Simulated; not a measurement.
# U2Fe2Se6, a composed functional: a self-consistent calculation at fixed positions

Program: an electronic-structure code (development build), plane waves with its own PAW datasets. The cell is a known structure type with other elements put in, at an estimated volume. It was generated, and needn't be a real material.

## Input

Lengths are in Å, energies in eV and positions fractional. Keys for the starting density, mixing and convergence are left out.

```yaml
crystal:
  lattice:
    - [4.034505, 0.0, 0.0]
    - [2.017252, -6.164325, 0.0]
    - [0.0, 0.0, -9.237041]
  atoms:
    - { symbol: U, position: [0.7554, 0.4892, 0.75] }
    - { symbol: U, position: [0.2446, 0.5108, 0.25] }
    - { symbol: Fe, position: [0.0, 0.0, 0.0] }
    - { symbol: Fe, position: [0.0, 0.0, 0.5] }
    - { symbol: Se, position: [0.35825, 0.2835, 0.94272] }
    - { symbol: Se, position: [0.64175, 0.7165, 0.44272] }
    - { symbol: Se, position: [0.64175, 0.7165, 0.05728] }
    - { symbol: Se, position: [0.35825, 0.2835, 0.55728] }
    - { symbol: Se, position: [0.08297, 0.83406, 0.75] }
    - { symbol: Se, position: [0.91703, 0.16594, 0.25] }
kpoints:
  mp_grid: { grid: [5, 3, 2], shift: [0.5, 0.0, 0.5] }
magnetization:
  spin_polarized: false
scf:
  occupations: { method: cold, width: 0.2849 }
  lower_state_search: standard
hamiltonian:
  pseudopotentials: { kind: paw }
  xc: { exchange: r2scan, correlation: pbe }
basis:
  ecutwfc: 500
```

## Result

- Free energy: -70036.1521 eV per cell, -7003.6152 eV per atom (its zero depends on the PAW datasets)
- Energy extrapolated to zero smearing: -70036.0770 eV per cell
- Valence electrons: 156
- k-points at the start of the run: 8
- Spin: not polarised

Electrons near each atom are the smooth valence density's integral over a sphere (radii in Å: U 1.40, Fe 1.40, Se 1.40). The spheres may overlap, only waves up to 11 Å⁻¹ are summed, and the values aren't ionic charges.

| Atom | Electrons |
|---|---|
| U 1 | 10.70 |
| U 2 | 10.70 |
| Fe 3 | 15.24 |
| Fe 4 | 15.24 |
| Se 5 | 15.10 |
| Se 6 | 15.10 |
| Se 7 | 15.10 |
| Se 8 | 15.10 |
| Se 9 | 15.17 |
| Se 10 | 15.17 |

Long-wave Fourier components of the smooth valence density, as the integral over the cell of the density times exp(-iG·r), in electrons:

| h k l | d, Å | Re | Im |
|---|---|---|---|
| 0 1 0 | 6.164 | 10.1 | 0.00 |
| 0 1 1 | 5.127 | -3.62 | 0.00 |
| 0 1 -1 | 5.127 | 3.62 | 0.00 |
| 0 0 2 | 4.619 | 22.7 | 0.00 |
| 1 0 0 | 3.834 | 16.2 | 0.00 |
| 1 1 0 | 3.834 | 16.2 | 0.00 |
| 0 1 2 | 3.696 | 19.5 | 0.00 |
| 0 1 -2 | 3.696 | 19.5 | 0.00 |
| 1 0 1 | 3.541 | 11.6 | 0.00 |
| 1 0 -1 | 3.541 | -11.6 | 0.00 |
| 1 1 1 | 3.541 | -11.6 | 0.00 |
| 1 1 -1 | 3.541 | 11.6 | 0.00 |
| 0 2 0 | 3.082 | -17.0 | 0.00 |
| 1 0 2 | 2.950 | -16.8 | 0.00 |

This state isn't known to be the ground state. Spin polarisation was switched off, and a magnetic state may lie much lower.
